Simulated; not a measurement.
# Cu4Sb4S8, a composed functional: a self-consistent calculation at fixed positions

Program: an electronic-structure code (development build), plane waves with its own PAW datasets. The cell is strained, with displaced atoms. It was generated, and needn't be a real material.

## Input

Lengths are in Å, energies in eV and positions fractional. Keys for the starting density, mixing and convergence are left out.

```yaml
crystal:
  lattice:
    - [6.164734, -0.088169, 0.178437]
    - [-0.055645, 3.877474, 0.061009]
    - [0.430046, 0.232977, 14.797432]
  atoms:
    - { symbol: Cu, position: [0.743886, 0.718955, 0.171543] }
    - { symbol: Cu, position: [0.774635, 0.227615, 0.670398] }
    - { symbol: Cu, position: [0.263668, 0.782458, 0.311463] }
    - { symbol: Cu, position: [0.261038, 0.328421, 0.824416] }
    - { symbol: Sb, position: [0.268472, 0.264411, 0.068237] }
    - { symbol: Sb, position: [0.280278, 0.783646, 0.54382] }
    - { symbol: Sb, position: [0.739378, 0.24642, 0.436576] }
    - { symbol: Sb, position: [0.752867, 0.780769, 0.933807] }
    - { symbol: S, position: [0.657327, 0.297179, 0.101382] }
    - { symbol: S, position: [0.874584, 0.750073, 0.582894] }
    - { symbol: S, position: [0.132226, 0.245022, 0.407144] }
    - { symbol: S, position: [0.370075, 0.785422, 0.902862] }
    - { symbol: S, position: [0.125026, 0.765609, 0.178619] }
    - { symbol: S, position: [0.363567, 0.272451, 0.695759] }
    - { symbol: S, position: [0.622772, 0.697889, 0.323481] }
    - { symbol: S, position: [0.900854, 0.214229, 0.825019] }
kpoints:
  mp_grid: { grid: [3, 5, 2], shift: [0.5, 0.5, 0.5] }
magnetization:
  spin_polarized: false
scf:
  occupations: { method: fermi_dirac }
  lower_state_search: "off"
hamiltonian:
  pseudopotentials: { kind: paw }
  xc: { exchange: r2scan, correlation: pbe }
basis:
  ecutwfc: 500
```

## Result

- Free energy: -59766.8655 eV per cell, -3735.4291 eV per atom (its zero depends on the PAW datasets)
- Energy extrapolated to zero smearing: -59766.8484 eV per cell
- Valence electrons: 184
- k-points at the start of the run: 15
- Spin: not polarised

Electrons near each atom are the smooth valence density's integral over a sphere (radii in Å: Cu 1.40, Sb 1.40, S 1.32). The spheres may overlap, only waves up to 11 Å⁻¹ are summed, and the values aren't ionic charges.

| Atom | Electrons |
|---|---|
| Cu 1 | 18.84 |
| Cu 2 | 18.35 |
| Cu 3 | 18.62 |
| Cu 4 | 19.02 |
| Sb 5 | 12.86 |
| Sb 6 | 12.73 |
| Sb 7 | 12.88 |
| Sb 8 | 12.94 |
| S 9 | 5.57 |
| S 10 | 5.35 |
| S 11 | 5.39 |
| S 12 | 5.42 |
| S 13 | 5.42 |
| S 14 | 5.44 |
| S 15 | 5.40 |
| S 16 | 5.42 |

Long-wave Fourier components of the smooth valence density, as the integral over the cell of the density times exp(-iG·r), in electrons:

| h k l | d, Å | Re | Im |
|---|---|---|---|
| 0 0 1 | 14.773 | 0.56 | -2.73 |
| 0 0 2 | 7.386 | -10.5 | 0.35 |
| 1 0 0 | 6.155 | -3.82 | -0.33 |
| 1 0 1 | 5.804 | -4.98 | 2.79 |
| 1 0 -1 | 5.567 | -3.49 | -4.66 |
| 0 0 3 | 4.924 | -8.69 | 0.87 |
| 1 0 2 | 4.871 | 23.6 | 1.37 |
| 1 0 -2 | 4.598 | -26.3 | 6.33 |
| 1 0 3 | 3.960 | -4.29 | 4.69 |
| 0 1 0 | 3.875 | -2.39 | 1.03 |
| 0 1 1 | 3.778 | 36.7 | 0.77 |
| 1 0 -3 | 3.740 | -3.75 | 3.56 |
| 0 1 -1 | 3.718 | -51.7 | 3.48 |
| 0 0 4 | 3.693 | -26.5 | -0.80 |

This state isn't known to be the ground state.
